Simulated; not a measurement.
# Lu6Se2Fe, RPBE: a self-consistent calculation at fixed positions

Program: an electronic-structure code (development build), plane waves with its own PAW datasets. The cell is a known structure type with other elements put in, then strained and with its atoms displaced. It was generated, and needn't be a real material.

## Input

Lengths are in Å, energies in eV and positions fractional. Keys for the starting density, mixing and convergence are left out.

```yaml
crystal:
  lattice:
    - [8.122502, 0.007029, -0.008178]
    - [-4.055164, 7.025065, -0.001021]
    - [-0.004213, -0.00304, 4.191734]
  atoms:
    - { symbol: Lu, position: [0.597132, 0.984962, 0.519014] }
    - { symbol: Lu, position: [0.382293, 0.390119, 0.470206] }
    - { symbol: Lu, position: [0.005382, 0.603303, 0.496913] }
    - { symbol: Se, position: [0.336318, 0.669689, 0.005966] }
    - { symbol: Se, position: [0.673322, 0.317855, 0.99744] }
    - { symbol: Lu, position: [0.237305, 0.006796, 0.963409] }
    - { symbol: Lu, position: [0.765861, 0.764775, 0.975353] }
    - { symbol: Lu, position: [0.002369, 0.247349, 0.048478] }
    - { symbol: Fe, position: [0.988978, 0.993938, 0.487046] }
kpoints:
  mp_grid: { grid: [3, 3, 4], shift: [0.0, 0.0, 0.0] }
magnetization:
  spin_polarized: false
scf:
  occupations: { method: fermi_dirac, width: 0.0491 }
  lower_state_search: "off"
hamiltonian:
  pseudopotentials: { kind: paw }
  xc: rpbe
basis:
  ecutwfc: 420
```

## Result

- Free energy: -103908.6791 eV per cell, -11545.4088 eV per atom (its zero depends on the PAW datasets)
- Energy extrapolated to zero smearing: -103908.6458 eV per cell
- Valence electrons: 198
- k-points at the start of the run: 19
- Spin: not polarised

Electrons near each atom are the smooth valence density's integral over a sphere (radii in Å: Lu 1.40, Se 1.40, Fe 1.40). The spheres may overlap, only waves up to 11 Å⁻¹ are summed, and the values aren't ionic charges.

| Atom | Electrons |
|---|---|
| Lu 1 | 22.73 |
| Lu 2 | 22.72 |
| Lu 3 | 22.71 |
| Se 4 | 15.00 |
| Se 5 | 14.97 |
| Lu 6 | 22.85 |
| Lu 7 | 22.88 |
| Lu 8 | 22.88 |
| Fe 9 | 15.58 |

Long-wave Fourier components of the smooth valence density, as its integral over the cell times exp(-iG·r), in electrons:

| h k l | d, Å | Re | Im |
|---|---|---|---|
| 1 0 0 | 7.038 | 14.9 | -2.00 |
| 0 1 0 | 7.029 | 14.2 | 0.38 |
| 1 -1 0 | 7.028 | 11.9 | 4.38 |
| 0 0 1 | 4.192 | 11.4 | -1.46 |
| 1 1 0 | 4.062 | -9.96 | 7.66 |
| 2 -1 0 | 4.061 | -3.48 | -9.73 |
| 1 -2 0 | 4.056 | -0.22 | 3.69 |
| 1 0 -1 | 3.605 | 9.97 | 7.37 |
| 0 1 -1 | 3.602 | 17.6 | -11.3 |
| 1 -1 -1 | 3.602 | -2.47 | 0.58 |
| 1 -1 1 | 3.598 | 15.6 | -4.59 |
| 0 1 1 | 3.598 | -2.37 | 6.27 |
| 1 0 1 | 3.598 | 4.25 | -3.66 |
| 2 0 0 | 3.519 | 8.44 | 2.42 |

This state isn't known to be the ground state.
